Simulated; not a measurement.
# Tm4Rh4Al4, r2SCAN: a self-consistent calculation at fixed positions

Program: an electronic-structure code (development build), plane waves with its own PAW datasets. The cell is a known structure type with other elements put in, then strained and with its atoms displaced. It was generated, and needn't be a real material.

## Input

Lengths are in Å, energies in eV and positions fractional. Keys for the starting density, mixing and convergence are left out.

```yaml
crystal:
  lattice:
    - [7.070405, 0.067388, 0.0428]
    - [0.041124, 4.13289, 0.042132]
    - [0.049966, 0.080598, 7.97315]
  atoms:
    - { symbol: Tm, position: [0.062671, 0.253638, 0.663212] }
    - { symbol: Tm, position: [0.485346, 0.738375, 0.199614] }
    - { symbol: Tm, position: [0.547047, 0.216991, 0.810365] }
    - { symbol: Tm, position: [0.971166, 0.761384, 0.318635] }
    - { symbol: Rh, position: [0.284791, 0.296127, 0.370151] }
    - { symbol: Rh, position: [0.257208, 0.72125, 0.887158] }
    - { symbol: Rh, position: [0.756771, 0.198917, 0.109295] }
    - { symbol: Rh, position: [0.730766, 0.778104, 0.643541] }
    - { symbol: Al, position: [0.159131, 0.264063, 0.075298] }
    - { symbol: Al, position: [0.333306, 0.763635, 0.577661] }
    - { symbol: Al, position: [0.617076, 0.228166, 0.462328] }
    - { symbol: Al, position: [0.873477, 0.728586, 0.934316] }
kpoints:
  mp_grid: { grid: [3, 4, 3], shift: [0.0, 0.5, 0.0] }
magnetization:
  spin_polarized: false
scf:
  occupations: { method: fermi_dirac, width: 0.0148 }
  lower_state_search: standard
hamiltonian:
  pseudopotentials: { kind: paw }
  xc: r2scan
basis:
  ecutwfc: 500
```

## Result

- Free energy: -79518.7491 eV per cell, -6626.5624 eV per atom (its zero depends on the PAW datasets)
- Energy extrapolated to zero smearing: -79518.7158 eV per cell
- Valence electrons: 172
- k-points at the start of the run: 18
- Spin: not polarised

Electrons near each atom are the smooth valence density's integral over a sphere (radii in Å: Tm 1.40, Rh 1.40, Al 1.40). The spheres may overlap, only waves up to 11 Å⁻¹ are summed, and the values aren't ionic charges.

| Atom | Electrons |
|---|---|
| Tm 1 | 20.93 |
| Tm 2 | 20.98 |
| Tm 3 | 21.06 |
| Tm 4 | 20.88 |
| Rh 5 | 16.53 |
| Rh 6 | 16.39 |
| Rh 7 | 16.33 |
| Rh 8 | 16.43 |
| Al 9 | 2.17 |
| Al 10 | 2.24 |
| Al 11 | 2.24 |
| Al 12 | 2.17 |

Long-wave Fourier components of the smooth valence density, as its integral over the cell times exp(-iG·r), in electrons:

| h k l | d, Å | Re | Im |
|---|---|---|---|
| 0 0 1 | 7.971 | -1.98 | 0.01 |
| 1 0 0 | 7.069 | -6.28 | -0.57 |
| 1 0 1 | 5.321 | -24.1 | 4.21 |
| 1 0 -1 | 5.258 | -22.9 | 5.95 |
| 0 1 0 | 4.132 | 3.72 | 1.13 |
| 0 0 2 | 3.986 | -44.0 | -0.71 |
| 0 1 1 | 3.699 | 30.6 | 5.18 |
| 0 1 -1 | 3.638 | -25.3 | -1.74 |
| 1 1 0 | 3.597 | -3.80 | 13.8 |
| 1 -1 0 | 3.538 | 2.20 | 12.7 |
| 2 0 0 | 3.534 | 11.3 | -8.21 |
| 1 0 2 | 3.490 | 40.5 | -7.27 |
| 1 0 -2 | 3.454 | -24.9 | 1.82 |
| 1 1 1 | 3.308 | 36.8 | -5.13 |

This state isn't known to be the ground state.
